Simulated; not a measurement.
# Ga4Sc2, PBE: a self-consistent calculation at fixed positions

Program: an electronic-structure code (development build), plane waves with its own PAW datasets. The cell is strained, with displaced atoms. It was generated, and needn't be a real material.

## Input

Lengths are in Å, energies in eV and positions fractional. Keys for the starting density, mixing and convergence are left out.

```yaml
crystal:
  lattice:
    - [-2.151355, 3.45007, 3.938943]
    - [4.139971, -0.110027, 0.00682]
    - [1.975578, 3.231276, -3.848043]
  atoms:
    - { symbol: Ga, position: [0.182958, 0.141881, 0.908441] }
    - { symbol: Ga, position: [0.573435, 0.133613, 0.330515] }
    - { symbol: Ga, position: [0.764093, 0.832243, 0.108763] }
    - { symbol: Ga, position: [0.410027, 0.898123, 0.684043] }
    - { symbol: Sc, position: [0.828658, 0.575097, 0.720353] }
    - { symbol: Sc, position: [0.1959, 0.435866, 0.3392] }
kpoints:
  mp_grid: { grid: [4, 5, 4], shift: [0.5, 0.5, 0.0] }
magnetization:
  spin_polarized: false
scf:
  occupations: { method: fermi_dirac }
  lower_state_search: "off"
hamiltonian:
  pseudopotentials: { kind: paw }
  xc: pbe
basis:
  ecutwfc: 420
```

## Result

- Free energy: -19405.9232 eV per cell, -3234.3205 eV per atom (its zero depends on the PAW datasets)
- Energy extrapolated to zero smearing: -19405.8656 eV per cell
- Valence electrons: 74
- k-points at the start of the run: 40
- Spin: not polarised

Electrons near each atom are the smooth valence density's integral over a sphere (radii in Å: Ga 1.40, Sc 1.40). The spheres may overlap, only waves up to 11 Å⁻¹ are summed, and the values aren't ionic charges.

| Atom | Electrons |
|---|---|
| Ga 1 | 12.21 |
| Ga 2 | 12.49 |
| Ga 3 | 12.22 |
| Ga 4 | 12.49 |
| Sc 5 | 9.54 |
| Sc 6 | 9.52 |

Long-wave Fourier components of the smooth valence density, as its integral over the cell times exp(-iG·r), in electrons:

| h k l | d, Å | Re | Im |
|---|---|---|---|
| 1 0 0 | 5.139 | -6.86 | -0.65 |
| 0 0 1 | 5.000 | 1.84 | 0.68 |
| 1 0 -1 | 3.896 | 2.28 | -0.57 |
| 0 1 0 | 3.660 | 12.8 | -0.10 |
| 1 -1 -1 | 3.646 | 10.1 | 2.08 |
| 1 -1 0 | 3.602 | -0.20 | -1.36 |
| 0 1 1 | 3.435 | -0.51 | 3.35 |
| 1 0 1 | 3.336 | 17.5 | 5.40 |
| 2 -1 -1 | 2.659 | -21.3 | -4.60 |
| 0 1 -1 | 2.630 | 12.1 | 0.94 |
| 1 1 0 | 2.600 | -24.1 | -1.50 |
| 2 0 0 | 2.569 | -12.4 | -2.72 |
| 1 -1 -2 | 2.554 | 12.9 | 3.88 |
| 2 -1 0 | 2.538 | 23.9 | 1.64 |

This state isn't known to be the ground state.
